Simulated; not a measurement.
# Nd2Ni2Mg10, PBE: a self-consistent calculation at fixed positions

Program: an electronic-structure code (development build), plane waves with its own PAW datasets. The cell is strained, with displaced atoms. It was generated, and needn't be a real material.

## Input

Lengths are in Å, energies in eV and positions fractional. Keys for the starting density, mixing and convergence are left out.

```yaml
crystal:
  lattice:
    - [4.504222, -0.015103, -0.005059]
    - [2.268938, -4.998624, 0.000771]
    - [0.015567, 0.009116, -13.783356]
  atoms:
    - { symbol: Nd, position: [0.628881, 0.790063, 0.746246] }
    - { symbol: Nd, position: [0.39612, 0.192706, 0.256982] }
    - { symbol: Ni, position: [0.290741, 0.346875, 0.746645] }
    - { symbol: Ni, position: [0.647951, 0.650898, 0.265709] }
    - { symbol: Mg, position: [0.908603, 0.208317, 0.85949] }
    - { symbol: Mg, position: [0.118383, 0.796426, 0.360253] }
    - { symbol: Mg, position: [0.117339, 0.792283, 0.150104] }
    - { symbol: Mg, position: [0.914928, 0.18907, 0.650417] }
    - { symbol: Mg, position: [0.20679, 0.579003, 0.93261] }
    - { symbol: Mg, position: [0.776393, 0.385861, 0.419986] }
    - { symbol: Mg, position: [0.818714, 0.406462, 0.090815] }
    - { symbol: Mg, position: [0.21991, 0.584313, 0.575947] }
    - { symbol: Mg, position: [0.546344, 0.963248, 0.002102] }
    - { symbol: Mg, position: [0.491136, 0.001261, 0.489964] }
kpoints:
  mp_grid: { grid: [5, 4, 2], shift: [0.5, 0.0, 0.5] }
magnetization:
  spin_polarized: false
scf:
  occupations: { method: fermi_dirac }
  lower_state_search: "off"
hamiltonian:
  pseudopotentials: { kind: paw }
  xc: pbe
basis:
  ecutwfc: 420
```

## Result

- Free energy: -45577.7193 eV per cell, -3255.5514 eV per atom (its zero depends on the PAW datasets)
- Energy extrapolated to zero smearing: -45577.0155 eV per cell
- Valence electrons: 164
- k-points at the start of the run: 20
- Spin: not polarised

Electrons near each atom are the smooth valence density's integral over a sphere (radii in Å: Nd 1.40, Ni 1.38, Mg 1.40). The spheres may overlap, only waves up to 11 Å⁻¹ are summed, and the values aren't ionic charges.

| Atom | Electrons |
|---|---|
| Nd 1 | 11.53 |
| Nd 2 | 11.57 |
| Ni 3 | 17.52 |
| Ni 4 | 17.57 |
| Mg 5 | 8.97 |
| Mg 6 | 9.07 |
| Mg 7 | 9.00 |
| Mg 8 | 9.02 |
| Mg 9 | 8.90 |
| Mg 10 | 9.01 |
| Mg 11 | 8.93 |
| Mg 12 | 8.95 |
| Mg 13 | 8.86 |
| Mg 14 | 8.90 |

Long-wave Fourier components of the smooth valence density, as its integral over the cell times exp(-iG·r), in electrons:

| h k l | d, Å | Re | Im |
|---|---|---|---|
| 0 0 1 | 13.783 | -3.15 | -2.10 |
| 0 0 2 | 6.892 | -28.2 | 3.40 |
| 0 1 0 | 4.991 | -14.0 | 0.37 |
| 0 1 -1 | 4.695 | -24.5 | 1.49 |
| 0 1 1 | 4.691 | 23.2 | 0.51 |
| 0 0 3 | 4.594 | 7.38 | -3.14 |
| 1 1 0 | 4.116 | -10.1 | -3.76 |
| 1 0 0 | 4.095 | -8.15 | -2.49 |
| 0 1 -2 | 4.045 | 11.4 | 1.67 |
| 0 1 2 | 4.040 | 10.3 | 2.43 |
| 1 1 1 | 3.946 | -19.4 | -5.64 |
| 1 1 -1 | 3.942 | 14.2 | 7.75 |
| 1 0 1 | 3.928 | 18.7 | 9.05 |
| 1 0 -1 | 3.923 | -10.7 | -5.57 |

This state isn't known to be the ground state.
